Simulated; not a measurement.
# Cu4Sn2, r2SCAN: a self-consistent calculation at fixed positions

Program: an electronic-structure code (development build), plane waves with its own PAW datasets. The cell is a known structure type with other elements put in, then strained and with its atoms displaced. It was generated, and needn't be a real material.

## Input

Lengths are in Å, energies in eV and positions fractional. Keys for the starting density, mixing and convergence are left out.

```yaml
crystal:
  lattice:
    - [2.041655, 3.656919, 0.039509]
    - [-2.123432, 3.704133, 0.058752]
    - [-0.023448, 0.069129, 5.183094]
  atoms:
    - { symbol: Cu, position: [0.357645, 0.333084, 0.241067] }
    - { symbol: Cu, position: [0.631973, 0.686311, 0.741749] }
    - { symbol: Cu, position: [0.996997, 0.98907, 0.994344] }
    - { symbol: Cu, position: [0.001192, 0.038533, 0.505208] }
    - { symbol: Sn, position: [0.340831, 0.369614, 0.736552] }
    - { symbol: Sn, position: [0.680306, 0.641041, 0.243349] }
kpoints:
  mp_grid: { grid: [5, 5, 4], shift: [0.5, 0.5, 0.5] }
magnetization:
  spin_polarized: false
scf:
  occupations: { method: fermi_dirac }
  lower_state_search: "off"
hamiltonian:
  pseudopotentials: { kind: paw }
  xc: r2scan
basis:
  ecutwfc: 500
```

## Result

- Free energy: -38599.5681 eV per cell, -6433.2613 eV per atom (its zero depends on the PAW datasets)
- Energy extrapolated to zero smearing: -38599.5450 eV per cell
- Valence electrons: 104
- k-points at the start of the run: 50
- Spin: not polarised

Electrons near each atom are the smooth valence density's integral over a sphere (radii in Å: Cu 1.40, Sn 1.40). The spheres may overlap, only waves up to 11 Å⁻¹ are summed, and the values aren't ionic charges.

| Atom | Electrons |
|---|---|
| Cu 1 | 19.11 |
| Cu 2 | 19.16 |
| Cu 3 | 18.79 |
| Cu 4 | 18.83 |
| Sn 5 | 12.78 |
| Sn 6 | 12.72 |

Long-wave Fourier components of the smooth valence density, as its integral over the cell times exp(-iG·r), in electrons:

| h k l | d, Å | Re | Im |
|---|---|---|---|
| 0 0 1 | 5.182 | -0.41 | 1.15 |
| 1 1 0 | 3.679 | 12.3 | -1.53 |
| 0 1 0 | 3.659 | 4.53 | -1.43 |
| 1 0 0 | 3.590 | 1.89 | 0.11 |
| 1 1 1 | 3.038 | 12.1 | 7.19 |
| 0 1 1 | 3.019 | -13.2 | 6.08 |
| 1 1 -1 | 2.963 | -11.3 | 3.60 |
| 0 1 -1 | 2.960 | 14.2 | 1.68 |
| 1 0 1 | 2.958 | -7.68 | -0.59 |
| 1 0 -1 | 2.943 | 8.14 | 0.72 |
| 0 0 2 | 2.591 | -14.0 | -4.64 |
| 1 1 2 | 2.145 | 37.0 | -0.96 |
| 0 1 2 | 2.135 | 40.9 | -0.81 |
| 1 2 0 | 2.134 | 56.5 | -7.30 |

This state isn't known to be the ground state.
